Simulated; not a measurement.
# BaCNi3, PBEsol: a self-consistent calculation at fixed positions

Program: an electronic-structure code (development build), plane waves with its own PAW datasets. The cell is a known structure type with other elements put in, at an estimated volume. It was generated, and needn't be a real material.

## Input

Lengths are in Å, energies in eV and positions fractional. Keys for the starting density, mixing and convergence are left out.

```yaml
crystal:
  lattice:
    - [4.231344, 0.0, 0.0]
    - [0.0, 4.231344, 0.0]
    - [0.0, 0.0, 4.231344]
  atoms:
    - { symbol: Ba, position: [0.0, 0.0, 0.0] }
    - { symbol: C, position: [0.5, 0.5, 0.5] }
    - { symbol: Ni, position: [0.0, 0.5, 0.5] }
    - { symbol: Ni, position: [0.5, 0.0, 0.5] }
    - { symbol: Ni, position: [0.5, 0.5, 0.0] }
kpoints:
  mp_grid: { grid: [4, 4, 4], shift: [0.0, 0.0, 0.0] }
magnetization:
  spin_polarized: false
scf:
  occupations: { method: fermi_dirac, width: 0.0672 }
  lower_state_search: "off"
hamiltonian:
  pseudopotentials: { kind: paw }
  xc: pbesol
basis:
  ecutwfc: 420
```

## Result

- Free energy: -23522.2363 eV per cell, -4704.4473 eV per atom (its zero depends on the PAW datasets)
- Energy extrapolated to zero smearing: -23522.1706 eV per cell
- Valence electrons: 68
- k-points at the start of the run: 10
- Spin: not polarised

Electrons near each atom are the smooth valence density's integral over a sphere (radii in Å: Ba 1.40, C 1.06, Ni 1.38). The spheres may overlap, only waves up to 11 Å⁻¹ are summed, and the values aren't ionic charges.

| Atom | Electrons |
|---|---|
| Ba 1 | 7.45 |
| C 2 | 3.63 |
| Ni 3 | 17.57 |
| Ni 4 | 17.57 |
| Ni 5 | 17.57 |

Long-wave Fourier components of the smooth valence density, as its integral over the cell times exp(-iG·r), in electrons:

| h k l | d, Å | Re | Im |
|---|---|---|---|
| 0 0 1 | 4.231 | -12.9 | 0.00 |
| 0 1 0 | 4.231 | -12.9 | 0.00 |
| 1 0 0 | 4.231 | -12.9 | 0.00 |
| 0 1 1 | 2.992 | -7.94 | 0.00 |
| 0 1 -1 | 2.992 | -7.94 | 0.00 |
| 1 0 1 | 2.992 | -7.94 | 0.00 |
| 1 0 -1 | 2.992 | -7.94 | 0.00 |
| 1 1 0 | 2.992 | -7.94 | 0.00 |
| 1 -1 0 | 2.992 | -7.94 | 0.00 |
| 1 1 1 | 2.443 | 36.7 | 0.00 |
| 1 1 -1 | 2.443 | 36.7 | 0.00 |
| 1 -1 1 | 2.443 | 36.7 | 0.00 |
| 1 -1 -1 | 2.443 | 36.7 | 0.00 |
| 0 0 2 | 2.116 | 35.3 | 0.00 |

This state isn't known to be the ground state.
